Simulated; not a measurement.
# Cd3Sn4C, PBE: a self-consistent calculation at fixed positions

Program: an electronic-structure code (development build), plane waves with its own PAW datasets. The cell is a crystal's, with a point defect. It was generated, and needn't be a real material.

## Input

Lengths are in Å, energies in eV and positions fractional. Keys for the starting density, mixing and convergence are left out.

```yaml
crystal:
  lattice:
    - [4.876112, 0.002251, -0.007163]
    - [0.002251, 4.871283, 0.019385]
    - [-0.012261, 0.033181, 8.329864]
  atoms:
    - { symbol: Cd, position: [0.486792, 0.517424, 0.986178] }
    - { symbol: Cd, position: [0.491846, 0.503125, 0.505809] }
    - { symbol: Sn, position: [0.977524, 0.513502, 0.251767] }
    - { symbol: Sn, position: [0.985392, 0.510386, 0.753143] }
    - { symbol: Sn, position: [0.504039, 0.968378, 0.263183] }
    - { symbol: Sn, position: [0.473511, 0.992532, 0.731186] }
    - { symbol: C, position: [0.004454, 0.004789, 0.996888] }
    - { symbol: Cd, position: [0.965139, 0.026162, 0.502202] }
kpoints:
  mp_grid: { grid: [4, 4, 2], shift: [0.5, 0.0, 0.5] }
magnetization:
  spin_polarized: false
scf:
  occupations: { method: fermi_dirac }
  lower_state_search: "off"
hamiltonian:
  pseudopotentials: { kind: paw }
  xc: pbe
basis:
  ecutwfc: 420
```

## Result

- Free energy: -49104.9293 eV per cell, -6138.1162 eV per atom (its zero depends on the PAW datasets)
- Energy extrapolated to zero smearing: -49104.8431 eV per cell
- Valence electrons: 120
- k-points at the start of the run: 16
- Spin: not polarised

Electrons near each atom are the smooth valence density's integral over a sphere (radii in Å: Cd 1.40, Sn 1.40, C 1.06). The spheres may overlap, only waves up to 11 Å⁻¹ are summed, and the values aren't ionic charges.

| Atom | Electrons |
|---|---|
| Cd 1 | 18.63 |
| Cd 2 | 18.73 |
| Sn 3 | 12.07 |
| Sn 4 | 12.09 |
| Sn 5 | 12.09 |
| Sn 6 | 12.12 |
| C 7 | 3.00 |
| Cd 8 | 18.73 |

Long-wave Fourier components of the smooth valence density, as its integral over the cell times exp(-iG·r), in electrons:

| h k l | d, Å | Re | Im |
|---|---|---|---|
| 0 0 1 | 8.330 | -17.6 | 2.61 |
| 1 0 0 | 4.876 | -14.0 | 2.33 |
| 0 1 0 | 4.871 | -13.9 | 3.65 |
| 0 1 1 | 4.220 | -13.2 | 2.18 |
| 1 0 -1 | 4.213 | -13.0 | -2.42 |
| 1 0 1 | 4.203 | -7.85 | -5.36 |
| 0 1 -1 | 4.190 | -16.4 | 5.28 |
| 0 0 2 | 4.165 | 10.3 | 1.19 |
| 1 1 0 | 3.448 | 10.6 | -3.53 |
| 1 -1 0 | 3.445 | 9.54 | 6.81 |
| 1 -1 -1 | 3.192 | -11.2 | -5.28 |
| 1 1 1 | 3.190 | -9.93 | 0.67 |
| 1 1 -1 | 3.182 | -10.1 | -3.42 |
| 0 1 2 | 3.178 | -11.5 | -6.71 |

This state isn't known to be the ground state.
